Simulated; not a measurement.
# O8Pt3Na2, PBE: a self-consistent calculation at fixed positions

Program: an electronic-structure code (development build), plane waves with its own PAW datasets. The cell is a known structure type with other elements put in, then strained and with its atoms displaced. It was generated, and needn't be a real material.

## Input

Lengths are in Å, energies in eV and positions fractional. Keys for the starting density, mixing and convergence are left out.

```yaml
crystal:
  lattice:
    - [3.053543, 5.140102, 0.022295]
    - [-3.000207, 5.109308, 0.114543]
    - [-0.094225, -3.351, 4.89029]
  atoms:
    - { symbol: O, position: [0.899556, 0.440472, 0.210174] }
    - { symbol: O, position: [0.889406, 0.883529, 0.216441] }
    - { symbol: O, position: [0.420724, 0.890976, 0.213118] }
    - { symbol: O, position: [0.112518, 0.55331, 0.788262] }
    - { symbol: O, position: [0.558408, 0.132296, 0.788392] }
    - { symbol: O, position: [0.122468, 0.129251, 0.806935] }
    - { symbol: O, position: [0.392163, 0.406076, 0.192447] }
    - { symbol: O, position: [0.618008, 0.61431, 0.836831] }
    - { symbol: Pt, position: [0.491134, 0.490511, 0.981944] }
    - { symbol: Pt, position: [0.003085, 0.503332, 0.002903] }
    - { symbol: Pt, position: [0.499774, 0.00015, 0.006764] }
    - { symbol: Na, position: [0.14356, 0.146232, 0.421825] }
    - { symbol: Na, position: [0.861176, 0.859412, 0.567307] }
kpoints:
  mp_grid: { grid: [4, 4, 4], shift: [0.0, 0.5, 0.5] }
magnetization:
  spin_polarized: false
scf:
  occupations: { method: fermi_dirac }
  lower_state_search: "off"
hamiltonian:
  pseudopotentials: { kind: paw }
  xc: pbe
basis:
  ecutwfc: 420
```

## Result

- Free energy: -45069.5565 eV per cell, -3466.8890 eV per atom (its zero depends on the PAW datasets)
- Energy extrapolated to zero smearing: -45069.4812 eV per cell
- Valence electrons: 120
- k-points at the start of the run: 32
- Spin: not polarised

Electrons near each atom are the smooth valence density's integral over a sphere (radii in Å: O 0.95, Pt 1.40, Na 1.40). The spheres may overlap, only waves up to 11 Å⁻¹ are summed, and the values aren't ionic charges.

| Atom | Electrons |
|---|---|
| O 1 | 5.76 |
| O 2 | 5.73 |
| O 3 | 5.69 |
| O 4 | 5.82 |
| O 5 | 5.78 |
| O 6 | 5.78 |
| O 7 | 5.78 |
| O 8 | 5.88 |
| Pt 9 | 18.09 |
| Pt 10 | 18.37 |
| Pt 11 | 17.90 |
| Na 12 | 8.69 |
| Na 13 | 8.57 |

Long-wave Fourier components of the smooth valence density, as its integral over the cell times exp(-iG·r), in electrons:

| h k l | d, Å | Re | Im |
|---|---|---|---|
| 0 1 0 | 4.956 | -7.68 | -1.27 |
| 0 0 1 | 4.933 | 42.0 | -0.44 |
| 1 0 0 | 4.916 | -5.92 | -2.25 |
| 1 1 -1 | 4.801 | -6.70 | -1.05 |
| 1 0 -1 | 4.300 | -21.1 | 0.67 |
| 1 1 0 | 4.266 | -23.3 | 2.03 |
| 0 1 -1 | 4.169 | -23.3 | 1.74 |
| 0 1 1 | 3.071 | -20.4 | -2.49 |
| 1 -1 0 | 3.026 | 3.70 | -0.41 |
| 1 0 1 | 3.003 | -21.5 | -2.41 |
| 2 1 -1 | 2.988 | 3.45 | -1.87 |
| 1 1 -2 | 2.962 | -21.2 | -2.03 |
| 1 2 -1 | 2.961 | 4.21 | -3.55 |
| 1 -1 -1 | 2.615 | -18.8 | -1.41 |

This state isn't known to be the ground state.
